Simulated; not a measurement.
# BrH, B3LYP: a self-consistent calculation at fixed positions

Program: an electronic-structure code (development build), plane waves with its own PAW datasets. The system is an isolated atom, molecule or cluster in a periodic box.

## Input

Lengths are in Å, energies in eV and positions fractional. Keys for the starting density, mixing and convergence are left out.

```yaml
crystal:
  lattice:
    - [10.306238, 0.0, 0.0]
    - [0.0, 10.854316, 0.0]
    - [0.0, 0.0, 11.688288]
  atoms:
    - { symbol: Br, position: [0.502328919, 0.522200717, 0.557172425], spin: 0.5 }
    - { symbol: H, position: [0.497671081, 0.477799283, 0.442827575], spin: 0.5 }
kpoints:
  mp_grid: { grid: [1, 1, 1], shift: [0, 0, 0] }
magnetization:
  spin_polarized: true
scf:
  occupations: { method: fermi_dirac, width: 0.0618 }
hamiltonian:
  pseudopotentials: { kind: paw }
  xc: b3lyp
basis:
  ecutwfc: 420
total_charge: 1
```

## Result

- Free energy: -2800.7534 eV per cell, -1400.3767 eV per atom (its zero depends on the PAW datasets)
- Energy extrapolated to zero smearing: -2800.7534 eV per cell
- Valence electrons: 7
- k-points at the start of the run: 1
- Spin: collinear
- Total spin moment of the cell: about 1.0 μB

Electrons near each atom are the smooth valence density's integral over a sphere (radii in Å: Br 1.40, H 0.66). The spheres may overlap, only waves up to 11 Å⁻¹ are summed, and the values aren't ionic charges. The spin moments are the program's own, from other spheres that don't overlap.

| Atom | Electrons | Spin moment, μB |
|---|---|---|
| Br 1 | 5.72 | 0.15 |
| H 2 | 0.67 | -0.01 |

Long-wave Fourier components of the smooth valence density, as its integral over the cell times exp(-iG·r), in electrons:

| h k l | d, Å | Re | Im |
|---|---|---|---|
| 0 0 1 | 11.688 | -6.26 | 1.81 |
| 0 1 0 | 10.854 | -6.57 | 0.71 |
| 1 0 0 | 10.306 | -6.51 | 0.07 |
| 0 1 1 | 7.954 | 5.57 | -2.31 |
| 0 1 -1 | 7.954 | 6.18 | 1.06 |
| 1 0 1 | 7.730 | 5.79 | -1.73 |
| 1 0 -1 | 7.730 | 5.85 | 1.60 |
| 1 1 0 | 7.474 | 6.10 | -0.72 |
| 1 -1 0 | 7.474 | 6.11 | 0.58 |
| 1 1 1 | 6.297 | -5.15 | 2.18 |
| 1 1 -1 | 6.297 | -5.76 | -0.91 |
| 1 -1 1 | 6.297 | -5.73 | 1.03 |
| 1 -1 -1 | 6.297 | -5.22 | -2.06 |
| 0 0 2 | 5.844 | 4.40 | -2.86 |

This state isn't known to be the ground state.
